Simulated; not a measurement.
# BiRbF6, PBE: a self-consistent calculation at fixed positions

Program: an electronic-structure code (development build), plane waves with its own PAW datasets. The cell is disordered. It was generated, and needn't be a real material.

## Input

Lengths are in Å, energies in eV and positions fractional. Keys for the starting density, mixing and convergence are left out.

```yaml
crystal:
  lattice:
    - [6.005224, -0.329492, 0.596974]
    - [1.241009, 5.574213, 0.21271]
    - [0.517865, 0.045242, 4.314067]
  atoms:
    - { symbol: Bi, position: [0.524755, 0.684365, 0.805215] }
    - { symbol: Rb, position: [0.864758, 0.112396, 0.017092] }
    - { symbol: F, position: [0.111711, 0.59952, 0.910486] }
    - { symbol: F, position: [0.234765, 0.127175, 0.410613] }
    - { symbol: F, position: [0.084625, 0.754065, 0.502949] }
    - { symbol: F, position: [0.126508, 0.452864, 0.317234] }
    - { symbol: F, position: [0.786484, 0.611969, 0.264602] }
    - { symbol: F, position: [0.436595, 0.46996, 0.345438] }
kpoints:
  mp_grid: { grid: [3, 3, 4], shift: [0.5, 0.5, 0.0] }
magnetization:
  spin_polarized: false
scf:
  occupations: { method: fermi_dirac }
  lower_state_search: "off"
hamiltonian:
  pseudopotentials: { kind: paw }
  xc: pbe
basis:
  ecutwfc: 420
```

## Result

- Free energy: -20504.1439 eV per cell, -2563.0180 eV per atom (its zero depends on the PAW datasets)
- Energy extrapolated to zero smearing: -20504.0367 eV per cell
- Valence electrons: 66
- k-points at the start of the run: 19
- Spin: not polarised

Electrons near each atom are the smooth valence density's integral over a sphere (radii in Å: Bi 1.40, Rb 1.40, F 0.96). The spheres may overlap, only waves up to 11 Å⁻¹ are summed, and the values aren't ionic charges.

| Atom | Electrons |
|---|---|
| Bi 1 | 12.30 |
| Rb 2 | 7.44 |
| F 3 | 6.51 |
| F 4 | 6.51 |
| F 5 | 6.51 |
| F 6 | 6.44 |
| F 7 | 6.60 |
| F 8 | 6.58 |

Long-wave Fourier components of the smooth valence density, as its integral over the cell times exp(-iG·r), in electrons:

| h k l | d, Å | Re | Im |
|---|---|---|---|
| 1 0 0 | 5.830 | 4.22 | -7.98 |
| 0 1 0 | 5.631 | -17.8 | 13.2 |
| 1 1 0 | 4.405 | 1.03 | -0.05 |
| 0 0 1 | 4.240 | -3.67 | -8.04 |
| 1 0 1 | 3.827 | -1.99 | 4.45 |
| 1 -1 0 | 3.770 | 7.10 | 5.71 |
| 0 1 1 | 3.451 | -9.92 | 6.90 |
| 1 1 1 | 3.387 | 8.34 | 6.84 |
| 0 1 -1 | 3.326 | 11.2 | -4.59 |
| 1 0 -1 | 3.134 | 1.31 | 16.7 |
| 1 -1 1 | 2.982 | -13.6 | 6.34 |
| 2 0 0 | 2.915 | 3.76 | -8.29 |
| 0 2 0 | 2.816 | 1.90 | -19.4 |
| 1 1 -1 | 2.804 | -0.06 | -8.04 |

This state isn't known to be the ground state.
